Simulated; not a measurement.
# CuC2N2S2, r2SCAN: a self-consistent calculation at fixed positions

Program: an electronic-structure code (development build), plane waves with its own PAW datasets. The cell is a slab in vacuum. It was generated, and needn't be a real material.

## Input

Lengths are in Å, energies in eV and positions fractional. Keys for the starting density, mixing and convergence are left out.

```yaml
crystal:
  lattice:
    - [5.403692, 0.0, 0.0]
    - [0.903509, 5.730395, 0.0]
    - [0.0, 0.0, 19.54473539]
  atoms:
    - { symbol: Cu, position: [0.117296, 0.019862, 0.49949006] }
    - { symbol: C, position: [0.681893, 0.82123, 0.5430237] }
    - { symbol: C, position: [0.551421, 0.222771, 0.45404851] }
    - { symbol: "N", position: [0.365713, 0.169288, 0.46913881] }
    - { symbol: "N", position: [0.870562, 0.870841, 0.53169182] }
    - { symbol: S, position: [0.414581, 0.749078, 0.56510028] }
    - { symbol: S, position: [0.814346, 0.295079, 0.43489972] }
kpoints:
  mp_grid: { grid: [4, 3, 1], shift: [0.0, 0.0, 0.0] }
magnetization:
  spin_polarized: false
scf:
  occupations: { method: fermi_dirac, width: 0.02 }
  lower_state_search: "off"
hamiltonian:
  pseudopotentials: { kind: paw }
  xc: r2scan
efield:
  axis: 3
  dipole_correction: true
basis:
  ecutwfc: 500
```

## Result

- Free energy: -9713.4168 eV per cell, -1387.6310 eV per atom (its zero depends on the PAW datasets)
- Energy extrapolated to zero smearing: -9713.4100 eV per cell
- Valence electrons: 49
- k-points at the start of the run: 7
- Spin: not polarised

Electrons near each atom are the smooth valence density's integral over a sphere (radii in Å: Cu 1.40, C 1.06, N 1.02, S 1.32). The spheres may overlap, only waves up to 11 Å⁻¹ are summed, and the values aren't ionic charges.

| Atom | Electrons |
|---|---|
| Cu 1 | 19.16 |
| C 2 | 5.06 |
| C 3 | 5.07 |
| N 4 | 5.54 |
| N 5 | 5.56 |
| S 6 | 5.66 |
| S 7 | 5.73 |

Long-wave Fourier components of the smooth valence density, as the integral over the cell of the density times exp(-iG·r), in electrons:

| h k l | d, Å | Re | Im |
|---|---|---|---|
| 0 0 1 | 19.545 | -46.9 | -0.10 |
| 0 0 2 | 9.772 | 41.2 | 0.19 |
| 0 0 3 | 6.515 | -33.4 | -0.24 |
| 0 1 0 | 5.730 | 23.2 | -2.94 |
| 0 1 1 | 5.499 | -29.7 | 3.76 |
| 0 1 -1 | 5.499 | -16.2 | 2.02 |
| 1 0 0 | 5.338 | 6.18 | -5.72 |
| 1 0 1 | 5.149 | -5.73 | 5.39 |
| 1 0 -1 | 5.149 | -7.37 | 6.70 |
| 0 1 2 | 4.943 | 34.3 | -4.31 |
| 0 1 -2 | 4.943 | 10.1 | -1.22 |
| 0 0 4 | 4.886 | 25.2 | 0.25 |
| 1 0 2 | 4.684 | 6.44 | -6.05 |
| 1 0 -2 | 4.684 | 8.65 | -7.79 |

This state isn't known to be the ground state.
